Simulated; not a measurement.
# BrBi2O4, r2SCAN: a self-consistent calculation at fixed positions

Program: an electronic-structure code (development build), plane waves with its own PAW datasets. The cell is a crystal's, with a point defect. It was generated, and needn't be a real material.

## Input

Lengths are in Å, energies in eV and positions fractional. Keys for the starting density, mixing and convergence are left out.

```yaml
crystal:
  lattice:
    - [3.802166, 0.00214, -0.000376]
    - [0.00214, 3.77783, 0.002159]
    - [-0.000887, 0.005099, 8.97182]
  atoms:
    - { symbol: Br, position: [0.014303, 0.016287, 0.487877] }
    - { symbol: Bi, position: [0.498709, 0.498893, 0.737203] }
    - { symbol: Bi, position: [0.551668, 0.519338, 0.262882] }
    - { symbol: O, position: [0.546194, 0.973554, 0.843728] }
    - { symbol: O, position: [0.956122, 0.50301, 0.875138] }
    - { symbol: O, position: [0.491705, 0.005653, 0.16086] }
    - { symbol: O, position: [0.00842, 0.5372, 0.139228] }
kpoints:
  mp_grid: { grid: [5, 5, 2], shift: [0.5, 0.0, 0.5] }
magnetization:
  spin_polarized: false
scf:
  occupations: { method: cold, width: 0.1908 }
  lower_state_search: "off"
hamiltonian:
  pseudopotentials: { kind: paw }
  xc: r2scan
total_charge: 1
basis:
  ecutwfc: 500
```

## Result

- Free energy: -29885.7485 eV per cell, -4269.3926 eV per atom (its zero depends on the PAW datasets)
- Energy extrapolated to zero smearing: -29885.7555 eV per cell
- Valence electrons: 60
- k-points at the start of the run: 25
- Spin: not polarised

Electrons near each atom are the smooth valence density's integral over a sphere (radii in Å: Br 1.40, Bi 1.40, O 0.95). The spheres may overlap, only waves up to 11 Å⁻¹ are summed, and the values aren't ionic charges.

| Atom | Electrons |
|---|---|
| Br 1 | 5.96 |
| Bi 2 | 12.71 |
| Bi 3 | 12.75 |
| O 4 | 5.48 |
| O 5 | 5.35 |
| O 6 | 5.49 |
| O 7 | 5.41 |

Long-wave Fourier components of the smooth valence density, as its integral over the cell times exp(-iG·r), in electrons:

| h k l | d, Å | Re | Im |
|---|---|---|---|
| 0 0 1 | 8.972 | 5.77 | -0.94 |
| 0 0 2 | 4.486 | -21.5 | 0.91 |
| 1 0 0 | 3.802 | -14.5 | 4.82 |
| 0 1 0 | 3.778 | -14.7 | 2.52 |
| 1 0 -1 | 3.501 | -1.27 | 2.43 |
| 1 0 1 | 3.501 | -0.43 | 0.51 |
| 0 1 1 | 3.483 | -2.04 | 1.12 |
| 0 1 -1 | 3.480 | -4.22 | 1.70 |
| 0 0 3 | 2.991 | -14.3 | 0.65 |
| 1 0 -2 | 2.901 | 22.9 | -3.27 |
| 1 0 2 | 2.900 | 16.7 | -2.49 |
| 0 1 2 | 2.891 | 14.6 | -1.23 |
| 0 1 -2 | 2.888 | 14.7 | -1.74 |
| 1 1 0 | 2.681 | -0.47 | -2.71 |

This state isn't known to be the ground state.
